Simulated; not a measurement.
# As10Ag5, a composed functional: a self-consistent calculation at fixed positions

Program: an electronic-structure code (development build), plane waves with its own PAW datasets. The cell is a known structure type with other elements put in, then strained and with its atoms displaced. It was generated, and needn't be a real material.

## Input

Lengths are in Å, energies in eV and positions fractional. Keys for the starting density, mixing and convergence are left out.

```yaml
crystal:
  lattice:
    - [3.408647, -0.045284, -0.005709]
    - [-1.743541, 2.997867, 0.017328]
    - [-1.763417, 1.14909, 27.240809]
  atoms:
    - { symbol: As, position: [0.33937, 0.62534, 0.049914] }
    - { symbol: As, position: [0.662042, 0.37955, 0.949644] }
    - { symbol: Ag, position: [0.952727, 0.023416, 0.001046] }
    - { symbol: As, position: [0.071693, 0.895018, 0.246063] }
    - { symbol: As, position: [0.882844, 0.075359, 0.754952] }
    - { symbol: As, position: [0.794641, 0.237963, 0.34582] }
    - { symbol: As, position: [0.22126, 0.79348, 0.644168] }
    - { symbol: Ag, position: [0.441248, 0.484305, 0.398729] }
    - { symbol: Ag, position: [0.477635, 0.447715, 0.598018] }
    - { symbol: As, position: [0.17649, 0.924088, 0.453228] }
    - { symbol: As, position: [0.869969, 0.19194, 0.548539] }
    - { symbol: As, position: [0.667598, 0.290808, 0.149248] }
    - { symbol: As, position: [0.371679, 0.759385, 0.84932] }
    - { symbol: Ag, position: [0.443014, 0.633228, 0.196639] }
    - { symbol: Ag, position: [0.60919, 0.398549, 0.798194] }
kpoints:
  mp_grid: { grid: [6, 6, 1], shift: [0.0, 0.5, 0.5] }
magnetization:
  spin_polarized: false
scf:
  occupations: { method: fermi_dirac }
  lower_state_search: "off"
hamiltonian:
  pseudopotentials: { kind: paw }
  xc: { exchange: pbe, correlation: lda }
basis:
  ecutwfc: 420
```

## Result

- Free energy: -87128.8418 eV per cell, -5808.5895 eV per atom (its zero depends on the PAW datasets)
- Energy extrapolated to zero smearing: -87128.7346 eV per cell
- Valence electrons: 245
- k-points at the start of the run: 18
- Spin: not polarised

Electrons near each atom are the smooth valence density's integral over a sphere (radii in Å: As 1.40, Ag 1.40). The spheres may overlap, only waves up to 11 Å⁻¹ are summed, and the values aren't ionic charges.

| Atom | Electrons |
|---|---|
| As 1 | 14.31 |
| As 2 | 14.19 |
| Ag 3 | 18.90 |
| As 4 | 14.28 |
| As 5 | 14.47 |
| As 6 | 14.14 |
| As 7 | 14.36 |
| Ag 8 | 18.76 |
| Ag 9 | 19.03 |
| As 10 | 14.21 |
| As 11 | 14.33 |
| As 12 | 14.36 |
| As 13 | 14.22 |
| Ag 14 | 18.99 |
| Ag 15 | 19.04 |

Long-wave Fourier components of the smooth valence density, as its integral over the cell times exp(-iG·r), in electrons:

| h k l | d, Å | Re | Im |
|---|---|---|---|
| 0 0 1 | 27.232 | 0.71 | -0.53 |
| 0 0 2 | 13.616 | 1.21 | -1.62 |
| 0 0 3 | 9.077 | -4.18 | 1.09 |
| 0 0 4 | 6.808 | 0.62 | -4.66 |
| 0 0 5 | 5.446 | 84.6 | 3.92 |
| 0 0 6 | 4.539 | 2.09 | 3.60 |
| 0 0 7 | 3.890 | -5.16 | -7.25 |
| 0 0 8 | 3.404 | 0.70 | -0.93 |
| 0 0 9 | 3.026 | 2.01 | -0.29 |
| 1 -1 -1 | 2.990 | -6.95 | 9.66 |
| 1 -1 0 | 2.982 | 9.36 | 3.84 |
| 0 1 0 | 2.971 | -13.9 | -8.25 |
| 0 1 1 | 2.969 | 2.92 | 10.1 |
| 1 -1 -2 | 2.963 | -1.96 | 4.10 |

This state isn't known to be the ground state.
